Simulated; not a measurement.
# I6CaPb, PBE: a self-consistent calculation at fixed positions

Program: an electronic-structure code (development build), plane waves with its own PAW datasets. The cell is a known structure type with other elements put in, at an estimated volume. It was generated, and needn't be a real material.

## Input

Lengths are in Å, energies in eV and positions fractional. Keys for the starting density, mixing and convergence are left out.

```yaml
crystal:
  lattice:
    - [0.0, 5.801239, 5.801239]
    - [5.801239, 0.0, 5.801239]
    - [5.801239, 5.801239, 0.0]
  atoms:
    - { symbol: I, position: [0.75, 0.25, 0.25] }
    - { symbol: I, position: [0.25, 0.75, 0.25] }
    - { symbol: I, position: [0.25, 0.75, 0.75] }
    - { symbol: I, position: [0.75, 0.25, 0.75] }
    - { symbol: I, position: [0.25, 0.25, 0.75] }
    - { symbol: I, position: [0.75, 0.75, 0.25] }
    - { symbol: Ca, position: [0.5, 0.5, 0.5] }
    - { symbol: Pb, position: [0.0, 0.0, 0.0] }
kpoints:
  mp_grid: { grid: [3, 3, 3], shift: [0.0, 0.0, 0.0] }
magnetization:
  spin_polarized: false
scf:
  occupations: { method: methfessel_paxton, width: 0.0481 }
  lower_state_search: "off"
hamiltonian:
  pseudopotentials: { kind: paw }
  xc: pbe
basis:
  ecutwfc: 420
```

## Result

- Free energy: -58804.1735 eV per cell, -7350.5217 eV per atom (its zero depends on the PAW datasets)
- Energy extrapolated to zero smearing: -58804.1731 eV per cell
- Valence electrons: 126
- k-points at the start of the run: 4
- Spin: not polarised

Electrons near each atom are the smooth valence density's integral over a sphere (radii in Å: I 1.40, Ca 1.40, Pb 1.40). The spheres may overlap, only waves up to 11 Å⁻¹ are summed, and the values aren't ionic charges.

| Atom | Electrons |
|---|---|
| I 1 | 15.12 |
| I 2 | 15.12 |
| I 3 | 15.12 |
| I 4 | 15.12 |
| I 5 | 15.12 |
| I 6 | 15.12 |
| Ca 7 | 8.62 |
| Pb 8 | 11.99 |

Long-wave Fourier components of the smooth valence density, as its integral over the cell times exp(-iG·r), in electrons:

| h k l | d, Å | Re | Im |
|---|---|---|---|
| 0 0 1 | 6.699 | 3.41 | 0.00 |
| 0 1 0 | 6.699 | 3.41 | 0.00 |
| 1 0 0 | 6.699 | 3.41 | 0.00 |
| 1 1 1 | 6.699 | 3.41 | 0.00 |
| 0 1 1 | 5.801 | 48.3 | 0.00 |
| 1 0 1 | 5.801 | 48.3 | 0.00 |
| 1 1 0 | 5.801 | 48.3 | 0.00 |
| 0 1 -1 | 4.102 | -8.76 | 0.00 |
| 1 0 -1 | 4.102 | -8.76 | 0.00 |
| 1 1 2 | 4.102 | -8.76 | 0.00 |
| 1 2 1 | 4.102 | -8.76 | 0.00 |
| 1 -1 0 | 4.102 | -8.76 | 0.00 |
| 2 1 1 | 4.102 | -8.76 | 0.00 |
| 0 1 2 | 3.498 | 2.27 | 0.00 |

This state isn't known to be the ground state.
